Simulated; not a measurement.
# Ca2H2Br2, a composed functional: a self-consistent calculation at fixed positions

Program: an electronic-structure code (development build), plane waves with its own PAW datasets. The cell is strained, with displaced atoms. It was generated, and needn't be a real material.

## Input

Lengths are in Å, energies in eV and positions fractional. Keys for the starting density, mixing and convergence are left out.

```yaml
crystal:
  lattice:
    - [3.7924, -0.150032, -0.06059]
    - [-0.150032, 3.830389, -0.030699]
    - [-0.124242, -0.062949, 8.025779]
  atoms:
    - { symbol: Ca, position: [0.025932, 0.491144, 0.152176] }
    - { symbol: Ca, position: [0.531647, 0.017725, 0.874036] }
    - { symbol: H, position: [0.986482, 0.042768, 0.986988] }
    - { symbol: H, position: [0.49687, 0.464987, 0.022184] }
    - { symbol: Br, position: [0.98526, 0.46791, 0.669522] }
    - { symbol: Br, position: [0.565594, 0.999699, 0.309179] }
kpoints:
  mp_grid: { grid: [5, 5, 3], shift: [0.0, 0.0, 0.0] }
magnetization:
  spin_polarized: false
scf:
  occupations: { method: fermi_dirac, width: 0.0299 }
  lower_state_search: "off"
hamiltonian:
  pseudopotentials: { kind: paw }
  xc: { exchange: rpw86, correlation: pbe }
basis:
  ecutwfc: 420
```

## Result

- Free energy: -9346.7791 eV per cell, -1557.7965 eV per atom (its zero depends on the PAW datasets)
- Energy extrapolated to zero smearing: -9346.7791 eV per cell
- Valence electrons: 36
- k-points at the start of the run: 38
- Spin: not polarised

Electrons near each atom are the smooth valence density's integral over a sphere (radii in Å: Ca 1.40, H 0.66, Br 1.40). The spheres may overlap, only waves up to 11 Å⁻¹ are summed, and the values aren't ionic charges.

| Atom | Electrons |
|---|---|
| Ca 1 | 8.53 |
| Ca 2 | 8.53 |
| H 3 | 0.74 |
| H 4 | 0.73 |
| Br 5 | 6.08 |
| Br 6 | 6.14 |

Long-wave Fourier components of the smooth valence density, as its integral over the cell times exp(-iG·r), in electrons:

| h k l | d, Å | Re | Im |
|---|---|---|---|
| 0 0 1 | 8.022 | 8.10 | -1.31 |
| 0 0 2 | 4.011 | -5.98 | -0.52 |
| 0 1 0 | 3.821 | 0.04 | -2.41 |
| 1 0 0 | 3.782 | 0.37 | 2.33 |
| 0 1 -1 | 3.474 | 0.31 | -3.94 |
| 1 0 -1 | 3.465 | -0.66 | 2.53 |
| 0 1 1 | 3.426 | 2.01 | 2.38 |
| 1 0 1 | 3.379 | -1.89 | -3.25 |
| 1 -1 0 | 2.801 | -13.7 | 3.00 |
| 1 0 -2 | 2.797 | 1.02 | 12.9 |
| 0 1 -2 | 2.791 | 1.31 | -14.3 |
| 0 1 2 | 2.742 | 1.07 | 14.0 |
| 1 0 2 | 2.708 | -3.55 | -13.4 |
| 0 0 3 | 2.674 | -3.00 | 2.92 |

This state isn't known to be the ground state.
